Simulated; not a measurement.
# Tm2Si4Ge4, r2SCAN: a self-consistent calculation at fixed positions

Program: an electronic-structure code (development build), plane waves with its own PAW datasets. The cell is a known structure type with other elements put in, at an estimated volume. It was generated, and needn't be a real material.

## Input

Lengths are in Å, energies in eV and positions fractional. Keys for the starting density, mixing and convergence are left out.

```yaml
crystal:
  lattice:
    - [0.0, 4.32030369, 0.0]
    - [4.32030369, 0.0, 0.0]
    - [4.32030369, 4.32030369, -9.87515715]
  atoms:
    - { symbol: Tm, position: [0.0, 0.0, 0.0], spin: 2.0 }
    - { symbol: Tm, position: [0.0, 0.0, 0.5], spin: -2.0 }
    - { symbol: Si, position: [0.375, 0.375, 0.125], spin: 0.0 }
    - { symbol: Si, position: [0.375, 0.375, 0.625], spin: 0.0 }
    - { symbol: Si, position: [0.625, 0.625, 0.375], spin: 0.0 }
    - { symbol: Si, position: [0.625, 0.625, 0.875], spin: 0.0 }
    - { symbol: Ge, position: [0.75, 0.25, 0.25], spin: 0.0 }
    - { symbol: Ge, position: [0.75, 0.25, 0.75], spin: 0.0 }
    - { symbol: Ge, position: [0.25, 0.75, 0.25], spin: 0.0 }
    - { symbol: Ge, position: [0.25, 0.75, 0.75], spin: 0.0 }
kpoints:
  mp_grid: { grid: [5, 5, 2], shift: [0.5, 0.5, 0.5] }
magnetization:
  spin_polarized: true
scf:
  occupations: { method: fermi_dirac, width: 0.1323 }
hamiltonian:
  pseudopotentials: { kind: paw }
  xc: r2scan
basis:
  ecutwfc: 500
```

## Result

- Free energy: -45613.0191 eV per cell, -4561.3019 eV per atom (its zero depends on the PAW datasets)
- Energy extrapolated to zero smearing: -45612.7997 eV per cell
- Valence electrons: 118
- k-points at the start of the run: 25 (the crystal's symmetry wasn't imposed)
- Spin: collinear
- Total spin moment of the cell: about 0.0 μB

Electrons near each atom are the smooth valence density's integral over a sphere (radii in Å: Tm 1.40, Si 1.40, Ge 1.40). The spheres may overlap, only waves up to 11 Å⁻¹ are summed, and the values aren't ionic charges. The spin moments are the program's own, from other spheres that don't overlap.

| Atom | Electrons | Spin moment, μB |
|---|---|---|
| Tm 1 | 20.84 | 1.37 |
| Tm 2 | 20.84 | -1.37 |
| Si 3 | 3.57 | 0.00 |
| Si 4 | 3.57 | 0.00 |
| Si 5 | 3.57 | 0.00 |
| Si 6 | 3.57 | 0.00 |
| Ge 7 | 13.24 | 0.00 |
| Ge 8 | 13.24 | 0.00 |
| Ge 9 | 13.24 | 0.00 |
| Ge 10 | 13.24 | 0.00 |

Long-wave Fourier components of the smooth valence density, as its integral over the cell times exp(-iG·r), in electrons:

| h k l | d, Å | Re | Im |
|---|---|---|---|
| 0 0 2 | 4.938 | -9.01 | 0.00 |
| 0 1 0 | 3.958 | 30.4 | 0.00 |
| 0 1 2 | 3.958 | 30.4 | 0.00 |
| 1 0 0 | 3.958 | 30.4 | 0.00 |
| 1 0 2 | 3.958 | 30.4 | 0.00 |
| 1 1 2 | 3.055 | -2.92 | 0.00 |
| 1 -1 0 | 3.055 | -2.93 | 0.00 |
| 0 1 4 | 2.618 | 30.8 | 0.00 |
| 0 1 -2 | 2.618 | 30.8 | 0.00 |
| 1 0 4 | 2.618 | 30.8 | 0.00 |
| 1 0 -2 | 2.618 | 30.8 | 0.00 |
| 1 1 0 | 2.598 | 64.2 | 0.00 |
| 1 1 4 | 2.598 | 64.2 | 0.00 |
| 1 -1 2 | 2.598 | 64.2 | 0.00 |

This state isn't known to be the ground state. An open f shell has many self-consistent states, and a run often ends in a higher one.
